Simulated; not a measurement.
# Ge2BaAl2, a composed functional: a self-consistent calculation at fixed positions

Program: an electronic-structure code (development build), plane waves with its own PAW datasets. The cell is a known structure type with other elements put in, at an estimated volume, with no exact symmetry. It was generated, and needn't be a real material.

## Input

Lengths are in Å, energies in eV and positions fractional. Keys for the starting density, mixing and convergence are left out.

```yaml
crystal:
  lattice:
    - [-0.05166006, 4.07102835, -0.02951479]
    - [4.18012575, -0.05166006, -0.00606417]
    - [2.07398028, 2.05712391, -6.55451103]
  atoms:
    - { symbol: Ge, position: [0.317286, 0.3408, 0.239358] }
    - { symbol: Ge, position: [0.598541, 0.619763, 0.761216] }
    - { symbol: Ba, position: [0.993567, 0.991566, 0.999894] }
    - { symbol: Al, position: [0.801324, 0.283474, 0.473203] }
    - { symbol: Al, position: [0.243011, 0.769526, 0.471925] }
kpoints:
  mp_grid: { grid: [5, 5, 3], shift: [0.5, 0.5, 0.0] }
magnetization:
  spin_polarized: false
scf:
  occupations: { method: fermi_dirac }
  lower_state_search: "off"
hamiltonian:
  pseudopotentials: { kind: paw }
  xc: { exchange: { rpbe: 0.19, slater: 0.81 }, correlation: lda }
basis:
  ecutwfc: 420
```

## Result

- Free energy: -15345.3877 eV per cell, -3069.0775 eV per atom (its zero depends on the PAW datasets)
- Energy extrapolated to zero smearing: -15345.3624 eV per cell
- Valence electrons: 44
- k-points at the start of the run: 38
- Spin: not polarised

Electrons near each atom are the smooth valence density's integral over a sphere (radii in Å: Ge 1.40, Ba 1.40, Al 1.40). The spheres may overlap, only waves up to 11 Å⁻¹ are summed, and the values aren't ionic charges.

| Atom | Electrons |
|---|---|
| Ge 1 | 13.26 |
| Ge 2 | 12.93 |
| Ba 3 | 7.44 |
| Al 4 | 2.18 |
| Al 5 | 2.10 |

Long-wave Fourier components of the smooth valence density, as its integral over the cell times exp(-iG·r), in electrons:

| h k l | d, Å | Re | Im |
|---|---|---|---|
| 0 0 1 | 6.536 | 5.23 | -0.72 |
| 0 1 1 | 3.984 | -12.7 | -1.93 |
| 0 1 0 | 3.977 | -9.14 | -1.50 |
| 1 0 1 | 3.902 | -12.9 | -4.51 |
| 1 0 0 | 3.870 | -8.09 | -3.55 |
| 0 0 2 | 3.268 | -15.0 | 0.52 |
| 0 1 2 | 3.021 | 13.7 | 1.48 |
| 0 1 -1 | 3.011 | 17.5 | 1.90 |
| 1 0 2 | 2.996 | 13.5 | 2.86 |
| 1 -1 0 | 2.953 | 21.5 | 2.66 |
| 1 0 -1 | 2.953 | 16.7 | 3.90 |
| 1 1 1 | 2.880 | 19.3 | 7.37 |
| 1 -1 1 | 2.699 | 4.67 | 0.22 |
| 1 -1 -1 | 2.683 | 4.28 | 0.07 |

This state isn't known to be the ground state.
